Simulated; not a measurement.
# O6Cr2, PBE with spin-orbit coupling: a self-consistent calculation at fixed positions

Program: an electronic-structure code (development build), plane waves with its own PAW datasets. The cell is strained, with displaced atoms. It was generated, and needn't be a real material.

## Input

Lengths are in Å, energies in eV and positions fractional. Keys for the starting density, mixing and convergence are left out.

```yaml
crystal:
  lattice:
    - [2.54151454, 4.31944676, -0.02339734]
    - [2.44237544, -4.26396269, 0.01207305]
    - [0.01358016, 0.02380582, -5.85523259]
  atoms:
    - { symbol: O, position: [0.16508548, 0.47224357, 0.74290534] }
    - { symbol: O, position: [0.45355177, 0.12630696, 0.24406875] }
    - { symbol: Cr, position: [0.87247788, 0.06719537, 0.74359889] }
    - { symbol: Cr, position: [0.07278539, 0.87373058, 0.26759394] }
    - { symbol: O, position: [0.88451718, 0.91441942, 0.01183013] }
    - { symbol: O, position: [0.90266712, 0.90746363, 0.50305161] }
    - { symbol: O, position: [0.65613071, 0.2252974, 0.74048157] }
    - { symbol: O, position: [0.19262051, 0.65806412, 0.25653927] }
kpoints:
  mp_grid: { grid: [4, 4, 3], shift: [0.5, 0.0, 0.5] }
magnetization:
  noncollinear: true
  spin_orbit: true
scf:
  occupations: { method: gaussian, width: 0.1016 }
hamiltonian:
  pseudopotentials: { kind: paw_fr }
  xc: pbe
basis:
  ecutwfc: 420
```

## Result

- Free energy: -10154.0194 eV per cell, -1269.2524 eV per atom (its zero depends on the PAW datasets)
- Energy extrapolated to zero smearing: -10154.0194 eV per cell
- Valence electrons: 64
- k-points at the start of the run: 24
- Spin: spinor wavefunctions, with every site's spin moment under 0.01 μB

Electrons near each atom are the smooth valence density's integral over a sphere (radii in Å: O 0.95, Cr 1.40). The spheres may overlap, only waves up to 11 Å⁻¹ are summed, and the values aren't ionic charges.

| Atom | Electrons |
|---|---|
| O 1 | 5.44 |
| O 2 | 5.53 |
| Cr 3 | 15.95 |
| Cr 4 | 16.83 |
| O 5 | 5.68 |
| O 6 | 5.89 |
| O 7 | 5.58 |
| O 8 | 5.88 |

Long-wave Fourier components of the smooth valence density, as its integral over the cell times exp(-iG·r), in electrons:

| h k l | d, Å | Re | Im |
|---|---|---|---|
| 0 0 1 | 5.855 | -2.38 | -0.19 |
| 1 0 0 | 4.352 | 22.2 | 2.93 |
| 1 -1 0 | 4.291 | 3.49 | 0.24 |
| 0 1 0 | 4.267 | 22.9 | 3.30 |
| 1 0 1 | 3.506 | -18.9 | 1.31 |
| 1 0 -1 | 3.480 | 15.2 | 0.12 |
| 1 -1 1 | 3.474 | -24.5 | 2.00 |
| 0 1 -1 | 3.449 | -17.9 | 2.12 |
| 0 1 1 | 3.448 | 16.7 | -3.63 |
| 1 -1 -1 | 3.448 | 24.1 | 0.28 |
| 0 0 2 | 2.928 | -26.2 | -0.43 |
| 2 -1 0 | 2.505 | 6.42 | 13.0 |
| 1 1 0 | 2.491 | 16.9 | 23.3 |
| 1 -2 0 | 2.457 | 7.89 | -10.5 |

This state isn't known to be the ground state.
